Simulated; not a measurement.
# SrMgO2Bi2F2Ca2, r2SCAN: a self-consistent calculation at fixed positions

Program: an electronic-structure code (development build), plane waves with its own PAW datasets. The cell is a stack of two films. It was generated, and needn't be a real material.

## Input

Lengths are in Å, energies in eV and positions fractional. Keys for the starting density, mixing and convergence are left out.

```yaml
crystal:
  lattice:
    - [3.896238, 0.061339, 0.049395]
    - [-0.061339, -3.830027, 0.069655]
    - [0.22912, -0.323094, 18.132047]
  atoms:
    - { symbol: Sr, position: [0.98903, 0.544883, 0.167394] }
    - { symbol: Mg, position: [0.450378, 0.038323, 0.060843] }
    - { symbol: O, position: [0.408204, 0.59886, 0.805759] }
    - { symbol: O, position: [0.946295, 0.999537, 0.798958] }
    - { symbol: Bi, position: [0.924662, 0.527972, 0.722668] }
    - { symbol: Bi, position: [0.439152, 0.087486, 0.879716] }
    - { symbol: F, position: [0.381568, 0.561291, 0.423431] }
    - { symbol: F, position: [0.941629, 0.059482, 0.419772] }
    - { symbol: Ca, position: [0.907421, 0.581075, 0.504624] }
    - { symbol: Ca, position: [0.432194, 0.034107, 0.351405] }
kpoints:
  mp_grid: { grid: [5, 5, 1], shift: [0.0, 0.0, 0.5] }
magnetization:
  spin_polarized: false
scf:
  occupations: { method: gaussian, width: 0.053 }
  lower_state_search: "off"
hamiltonian:
  pseudopotentials: { kind: paw }
  xc: r2scan
basis:
  ecutwfc: 500
```

## Result

- Free energy: -36705.5341 eV per cell, -3670.5534 eV per atom (its zero depends on the PAW datasets)
- Energy extrapolated to zero smearing: -36705.5318 eV per cell
- Valence electrons: 96
- k-points at the start of the run: 13
- Spin: not polarised

Electrons near each atom are the smooth valence density's integral over a sphere (radii in Å: Sr 1.40, Mg 1.40, O 0.95, Bi 1.40, F 0.96, Ca 1.40). The spheres may overlap, only waves up to 11 Å⁻¹ are summed, and the values aren't ionic charges.

| Atom | Electrons |
|---|---|
| Sr 1 | 8.03 |
| Mg 2 | 8.81 |
| O 3 | 5.58 |
| O 4 | 5.58 |
| Bi 5 | 12.56 |
| Bi 6 | 12.58 |
| F 7 | 6.76 |
| F 8 | 6.76 |
| Ca 9 | 8.31 |
| Ca 10 | 8.44 |

Long-wave Fourier components of the smooth valence density, as its integral over the cell times exp(-iG·r), in electrons:

| h k l | d, Å | Re | Im |
|---|---|---|---|
| 0 0 1 | 18.119 | -1.80 | 9.54 |
| 0 0 2 | 9.059 | -5.14 | 21.5 |
| 0 0 3 | 6.040 | -16.9 | -30.6 |
| 0 0 4 | 4.530 | -6.43 | 2.24 |
| 1 0 0 | 3.894 | -0.81 | -3.42 |
| 1 0 1 | 3.828 | -19.4 | -1.08 |
| 0 1 0 | 3.827 | 2.49 | 1.23 |
| 1 0 -1 | 3.787 | -10.3 | -10.9 |
| 0 1 1 | 3.772 | 12.3 | -12.4 |
| 0 1 -1 | 3.717 | 15.2 | -0.04 |
| 0 0 5 | 3.624 | -0.98 | -2.94 |
| 1 0 2 | 3.612 | -0.86 | -18.0 |
| 0 1 2 | 3.572 | 13.4 | 14.4 |
| 1 0 -2 | 3.544 | -17.7 | 13.1 |

This state isn't known to be the ground state.
